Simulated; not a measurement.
# LuKSe2, a composed functional: a self-consistent calculation at fixed positions

Program: an electronic-structure code (development build), plane waves with its own PAW datasets. The cell is a known structure type with other elements put in, at an estimated volume. It was generated, and needn't be a real material.

## Input

Lengths are in Å, energies in eV and positions fractional. Keys for the starting density, mixing and convergence are left out.

```yaml
crystal:
  lattice:
    - [4.056048, 0.0, 0.0]
    - [-2.028024, 3.512642, 0.0]
    - [-2.028024, 1.170881, 7.199091]
  atoms:
    - { symbol: Lu, position: [0.5, 0.5, 0.5] }
    - { symbol: K, position: [0.0, 0.0, 0.0] }
    - { symbol: Se, position: [0.23536, 0.76464, 0.70608] }
    - { symbol: Se, position: [0.76464, 0.23536, 0.29392] }
kpoints:
  mp_grid: { grid: [5, 5, 3], shift: [0.0, 0.0, 0.5] }
magnetization:
  spin_polarized: false
scf:
  occupations: { method: fermi_dirac }
  lower_state_search: "off"
hamiltonian:
  pseudopotentials: { kind: paw }
  xc: { exchange: b88, correlation: vwn5 }
basis:
  ecutwfc: 420
```

## Result

- Free energy: -27458.4580 eV per cell, -6864.6145 eV per atom (its zero depends on the PAW datasets)
- Energy extrapolated to zero smearing: -27458.4580 eV per cell
- Valence electrons: 66
- k-points at the start of the run: 24
- Spin: not polarised

Electrons near each atom are the smooth valence density's integral over a sphere (radii in Å: Lu 1.40, K 1.40, Se 1.40). The spheres may overlap, only waves up to 11 Å⁻¹ are summed, and the values aren't ionic charges.

| Atom | Electrons |
|---|---|
| Lu 1 | 22.89 |
| K 2 | 7.93 |
| Se 3 | 15.29 |
| Se 4 | 15.29 |

Long-wave Fourier components of the smooth valence density, as its integral over the cell times exp(-iG·r), in electrons:

| h k l | d, Å | Re | Im |
|---|---|---|---|
| 0 0 1 | 7.199 | -23.2 | 0.00 |
| 0 0 2 | 3.599 | 3.83 | 0.00 |
| 0 1 0 | 3.467 | -10.6 | 0.00 |
| 1 0 0 | 3.467 | -10.6 | 0.00 |
| 1 -1 -1 | 3.467 | -10.6 | 0.00 |
| 0 1 1 | 3.340 | 0.61 | 0.00 |
| 1 0 -1 | 3.340 | 0.61 | 0.00 |
| 1 -1 0 | 3.340 | 0.61 | 0.00 |
| 1 0 1 | 2.944 | 42.3 | 0.00 |
| 0 1 -1 | 2.944 | 42.3 | 0.00 |
| 1 -1 -2 | 2.944 | 42.3 | 0.00 |
| 0 1 2 | 2.725 | -2.46 | 0.00 |
| 1 0 -2 | 2.725 | -2.46 | 0.00 |
| 1 -1 1 | 2.725 | -2.46 | 0.00 |

This state isn't known to be the ground state.
